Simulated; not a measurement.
# F7K3Ag2, a composed functional: a self-consistent calculation at fixed positions

Program: an electronic-structure code (development build), plane waves with its own PAW datasets. The cell is a known structure type with other elements put in, then strained and with its atoms displaced. It was generated, and needn't be a real material.

## Input

Lengths are in Å, energies in eV and positions fractional. Keys for the starting density, mixing and convergence are left out.

```yaml
crystal:
  lattice:
    - [-0.004231, 4.310287, 0.071695]
    - [4.32529, -0.004231, 0.045903]
    - [2.047209, 1.976032, -10.58431]
  atoms:
    - { symbol: F, position: [0.210777, 0.227004, 0.625075] }
    - { symbol: F, position: [0.779022, 0.792188, 0.398647] }
    - { symbol: K, position: [0.321332, 0.297932, 0.369392] }
    - { symbol: K, position: [0.695694, 0.657433, 0.637028] }
    - { symbol: K, position: [0.490848, 0.528703, 0.002547] }
    - { symbol: F, position: [0.122383, 0.53559, 0.832383] }
    - { symbol: F, position: [0.664191, 0.079803, 0.830358] }
    - { symbol: F, position: [0.905865, 0.440176, 0.204844] }
    - { symbol: F, position: [0.38933, 0.869007, 0.193658] }
    - { symbol: F, position: [0.98598, 0.97688, 0.981786] }
    - { symbol: Ag, position: [0.082363, 0.060224, 0.815732] }
    - { symbol: Ag, position: [0.914587, 0.903597, 0.192713] }
kpoints:
  mp_grid: { grid: [4, 4, 2], shift: [0.0, 0.0, 0.5] }
magnetization:
  spin_polarized: false
scf:
  occupations: { method: fermi_dirac, width: 0.1165 }
  lower_state_search: "off"
hamiltonian:
  pseudopotentials: { kind: paw }
  xc: { exchange: { b88: 0.89, pbe: 0.11 }, correlation: vwn5 }
total_charge: 1
basis:
  ecutwfc: 420
```

## Result

- Free energy: -25748.7993 eV per cell, -2145.7333 eV per atom (its zero depends on the PAW datasets)
- Energy extrapolated to zero smearing: -25748.7303 eV per cell
- Valence electrons: 113
- k-points at the start of the run: 16
- Spin: not polarised

Electrons near each atom are the smooth valence density's integral over a sphere (radii in Å: F 0.96, K 1.40, Ag 1.40). The spheres may overlap, only waves up to 11 Å⁻¹ are summed, and the values aren't ionic charges.

| Atom | Electrons |
|---|---|
| F 1 | 6.66 |
| F 2 | 6.65 |
| K 3 | 7.81 |
| K 4 | 7.81 |
| K 5 | 7.82 |
| F 6 | 6.69 |
| F 7 | 6.79 |
| F 8 | 6.69 |
| F 9 | 6.69 |
| F 10 | 6.80 |
| Ag 11 | 18.86 |
| Ag 12 | 17.98 |

Long-wave Fourier components of the smooth valence density, as its integral over the cell times exp(-iG·r), in electrons:

| h k l | d, Å | Re | Im |
|---|---|---|---|
| 0 0 1 | 10.637 | 18.3 | 0.17 |
| 0 0 2 | 5.318 | -26.7 | 5.69 |
| 0 1 0 | 4.256 | 21.0 | 4.90 |
| 1 0 0 | 4.250 | 25.1 | 1.29 |
| 0 1 1 | 4.220 | 26.7 | 4.61 |
| 1 0 1 | 4.196 | 23.0 | 1.32 |
| 1 0 -1 | 3.738 | -0.61 | -2.72 |
| 0 1 -1 | 3.728 | -5.10 | 1.70 |
| 0 1 2 | 3.658 | -3.83 | 5.43 |
| 1 0 2 | 3.629 | -10.3 | 3.18 |
| 0 0 3 | 3.546 | -19.7 | 8.01 |
| 1 0 -2 | 3.079 | -22.1 | -2.39 |
| 0 1 -2 | 3.066 | -22.2 | -4.61 |
| 1 -1 0 | 3.056 | 36.4 | 2.54 |

This state isn't known to be the ground state.
